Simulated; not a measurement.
# PrAs, PBE +U with spin-orbit coupling: a self-consistent calculation at fixed positions

Program: an electronic-structure code (development build), plane waves with its own PAW datasets. The cell is a known structure type with other elements put in, at an estimated volume, with no exact symmetry. It was generated, and needn't be a real material.

## Input

Lengths are in Å, energies in eV and positions fractional. Keys for the starting density, mixing and convergence are left out.

```yaml
crystal:
  lattice:
    - [0.0, 3.00932665, 3.00932665]
    - [3.00932665, 0.0, 3.00932665]
    - [3.00932665, 3.00932665, 0.0]
  atoms:
    - { symbol: Pr, position: [0.997876485, 0.983769239, 0.010837179] }
    - { symbol: As, position: [0.483376322, 0.487336935, 0.513750816] }
kpoints:
  mp_grid: { grid: [5, 5, 5], shift: [0.0, 0.0, 0.0] }
magnetization:
  noncollinear: true
  spin_orbit: true
scf:
  occupations: { method: gaussian, width: 0.0825 }
hamiltonian:
  pseudopotentials: { kind: paw_fr }
  xc: pbe
  hubbard:
    projectors: all-electron-ortho-atomic
    sites: [{ species: Pr, l: f, u_eff: 5.2 }]
basis:
  ecutwfc: 420
```

## Result

- Free energy: -11798.8228 eV per cell, -5899.4114 eV per atom (its zero depends on the PAW datasets)
- Energy extrapolated to zero smearing: -11798.8216 eV per cell
- Valence electrons: 28
- k-points at the start of the run: 63
- Spin: spinor wavefunctions, with every site's spin moment under 0.01 μB

Electrons near each atom are the smooth valence density's integral over a sphere (radii in Å: Pr 1.40, As 1.40). The spheres may overlap, only waves up to 11 Å⁻¹ are summed, and the values aren't ionic charges.

| Atom | Electrons |
|---|---|
| Pr 1 | 10.35 |
| As 2 | 14.21 |

Eigenvalues of the Hubbard occupation matrices (spin and orbital together):

- Pr 1 4f: 0.00 0.00 0.00 0.00 0.00 0.00 0.01 0.01 0.01 0.01 0.01 0.01 0.99 0.99

Long-wave Fourier components of the smooth valence density, as its integral over the cell times exp(-iG·r), in electrons:

| h k l | d, Å | Re | Im |
|---|---|---|---|
| 0 0 1 | 3.475 | -4.36 | 0.50 |
| 0 1 0 | 3.475 | -4.39 | -0.20 |
| 1 0 0 | 3.475 | -4.33 | -1.07 |
| 1 1 1 | 3.475 | -4.34 | -0.77 |
| 0 1 1 | 3.009 | 15.7 | 0.12 |
| 1 0 1 | 3.009 | 15.7 | -0.11 |
| 1 1 0 | 3.009 | 15.5 | 2.50 |
| 0 1 -1 | 2.128 | 10.3 | 1.74 |
| 1 0 -1 | 2.128 | 10.3 | 1.67 |
| 1 1 2 | 2.128 | 10.4 | 0.02 |
| 1 2 1 | 2.128 | 10.3 | 1.76 |
| 1 -1 0 | 2.128 | 10.4 | -0.07 |
| 2 1 1 | 2.128 | 10.3 | 1.69 |
| 0 1 2 | 1.815 | -4.59 | 0.53 |

This state isn't known to be the ground state. An open f shell has many self-consistent states, and a run often ends in a higher one.
